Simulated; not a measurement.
# F6NaBiCs2, PBE: a self-consistent calculation at fixed positions

Program: an electronic-structure code (development build), plane waves with its own PAW datasets. The cell matches entry 1525828 of the Crystallography Open Database, at 1.036 times its volume per atom.

## Input

Lengths are in Å, energies in eV and positions fractional. Keys for the starting density, mixing and convergence are left out.

```yaml
crystal:
  lattice:
    - [0.0, 4.649521, 4.649521]
    - [4.649521, 0.0, 4.649521]
    - [4.649521, 4.649521, 0.0]
  atoms:
    - { symbol: F, position: [0.76, 0.24, 0.24] }
    - { symbol: F, position: [0.24, 0.76, 0.24] }
    - { symbol: F, position: [0.24, 0.76, 0.76] }
    - { symbol: F, position: [0.76, 0.24, 0.76] }
    - { symbol: F, position: [0.24, 0.24, 0.76] }
    - { symbol: F, position: [0.76, 0.76, 0.24] }
    - { symbol: Na, position: [0.5, 0.5, 0.5] }
    - { symbol: Bi, position: [0.0, 0.0, 0.0] }
    - { symbol: Cs, position: [0.25, 0.25, 0.25] }
    - { symbol: Cs, position: [0.75, 0.75, 0.75] }
kpoints:
  mp_grid: { grid: [4, 4, 4], shift: [0.0, 0.0, 0.0] }
magnetization:
  spin_polarized: false
scf:
  occupations: { method: fermi_dirac, width: 0.0255 }
  lower_state_search: "off"
hamiltonian:
  pseudopotentials: { kind: paw }
  xc: pbe
basis:
  ecutwfc: 420
```

## Result

- Free energy: -30084.5324 eV per cell, -3008.4532 eV per atom (its zero depends on the PAW datasets)
- Energy extrapolated to zero smearing: -30084.5324 eV per cell
- Valence electrons: 84
- k-points at the start of the run: 8
- Spin: not polarised

Electrons near each atom are the smooth valence density's integral over a sphere (radii in Å: F 0.96, Na 1.40, Bi 1.40, Cs 1.40). The spheres may overlap, only waves up to 11 Å⁻¹ are summed, and the values aren't ionic charges.

| Atom | Electrons |
|---|---|
| F 1 | 6.69 |
| F 2 | 6.69 |
| F 3 | 6.69 |
| F 4 | 6.69 |
| F 5 | 6.69 |
| F 6 | 6.69 |
| Na 7 | 8.26 |
| Bi 8 | 12.71 |
| Cs 9 | 6.69 |
| Cs 10 | 6.69 |

Long-wave Fourier components of the smooth valence density, as its integral over the cell times exp(-iG·r), in electrons:

| h k l | d, Å | Re | Im |
|---|---|---|---|
| 0 0 1 | 5.369 | 6.23 | 0.00 |
| 0 1 0 | 5.369 | 6.23 | 0.00 |
| 1 0 0 | 5.369 | 6.23 | 0.00 |
| 1 1 1 | 5.369 | 6.23 | 0.00 |
| 0 1 1 | 4.649 | 20.6 | 0.00 |
| 1 0 1 | 4.649 | 20.6 | 0.00 |
| 1 1 0 | 4.649 | 20.6 | 0.00 |
| 0 1 -1 | 3.288 | 11.1 | 0.00 |
| 1 0 -1 | 3.288 | 11.1 | 0.00 |
| 1 1 2 | 3.288 | 11.1 | 0.00 |
| 1 2 1 | 3.288 | 11.1 | 0.00 |
| 1 -1 0 | 3.288 | 11.1 | 0.00 |
| 2 1 1 | 3.288 | 11.1 | 0.00 |
| 0 1 2 | 2.804 | 0.19 | 0.00 |

This state isn't known to be the ground state.
